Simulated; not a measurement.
# Pt4Sc4Si4, PBE: a self-consistent calculation at fixed positions

Program: an electronic-structure code (development build), plane waves with its own PAW datasets. The cell is a known structure type with other elements put in, then strained and with its atoms displaced. It was generated, and needn't be a real material.

## Input

Lengths are in Å, energies in eV and positions fractional. Keys for the starting density, mixing and convergence are left out.

```yaml
crystal:
  lattice:
    - [6.630759, 0.111741, 0.227597]
    - [0.066088, 4.150378, 0.083768]
    - [0.260113, 0.16187, 8.187087]
  atoms:
    - { symbol: Pt, position: [0.125679, 0.265188, 0.07589] }
    - { symbol: Pt, position: [0.358921, 0.731991, 0.567515] }
    - { symbol: Pt, position: [0.634107, 0.236724, 0.428512] }
    - { symbol: Pt, position: [0.864426, 0.717383, 0.960237] }
    - { symbol: Sc, position: [0.043241, 0.268523, 0.694563] }
    - { symbol: Sc, position: [0.500885, 0.757186, 0.17304] }
    - { symbol: Sc, position: [0.508909, 0.313228, 0.802275] }
    - { symbol: Sc, position: [0.95591, 0.737072, 0.307438] }
    - { symbol: Si, position: [0.245407, 0.253039, 0.397051] }
    - { symbol: Si, position: [0.260187, 0.779319, 0.873224] }
    - { symbol: Si, position: [0.782406, 0.264584, 0.111133] }
    - { symbol: Si, position: [0.71816, 0.731615, 0.623999] }
kpoints:
  mp_grid: { grid: [3, 4, 3], shift: [0.5, 0.5, 0.0] }
magnetization:
  spin_polarized: false
scf:
  occupations: { method: fermi_dirac }
  lower_state_search: "off"
hamiltonian:
  pseudopotentials: { kind: paw }
  xc: pbe
basis:
  ecutwfc: 420
```

## Result

- Free energy: -61188.9965 eV per cell, -5099.0830 eV per atom (its zero depends on the PAW datasets)
- Energy extrapolated to zero smearing: -61188.8562 eV per cell
- Valence electrons: 132
- k-points at the start of the run: 18
- Spin: not polarised

Electrons near each atom are the smooth valence density's integral over a sphere (radii in Å: Pt 1.40, Sc 1.40, Si 1.40). The spheres may overlap, only waves up to 11 Å⁻¹ are summed, and the values aren't ionic charges.

| Atom | Electrons |
|---|---|
| Pt 1 | 17.06 |
| Pt 2 | 17.05 |
| Pt 3 | 16.92 |
| Pt 4 | 17.09 |
| Sc 5 | 9.44 |
| Sc 6 | 9.41 |
| Sc 7 | 9.60 |
| Sc 8 | 9.47 |
| Si 9 | 3.31 |
| Si 10 | 3.41 |
| Si 11 | 3.90 |
| Si 12 | 3.36 |

Long-wave Fourier components of the smooth valence density, as its integral over the cell times exp(-iG·r), in electrons:

| h k l | d, Å | Re | Im |
|---|---|---|---|
| 0 0 1 | 8.169 | 1.54 | -2.68 |
| 1 0 0 | 6.618 | 0.25 | 0.75 |
| 1 0 1 | 5.314 | 30.9 | -0.90 |
| 1 0 -1 | 4.986 | 18.0 | 5.80 |
| 0 1 0 | 4.146 | -8.95 | 0.31 |
| 0 0 2 | 4.084 | 15.5 | -5.71 |
| 0 1 1 | 3.756 | -0.99 | -2.32 |
| 0 1 -1 | 3.642 | -5.60 | 6.15 |
| 1 0 2 | 3.581 | -21.5 | -0.20 |
| 1 1 0 | 3.563 | -3.96 | -1.55 |
| 1 -1 0 | 3.466 | 1.50 | 1.69 |
| 1 0 -2 | 3.379 | 23.5 | 4.25 |
| 1 1 1 | 3.351 | -26.3 | 0.75 |
| 2 0 0 | 3.309 | 14.5 | -1.00 |

This state isn't known to be the ground state.
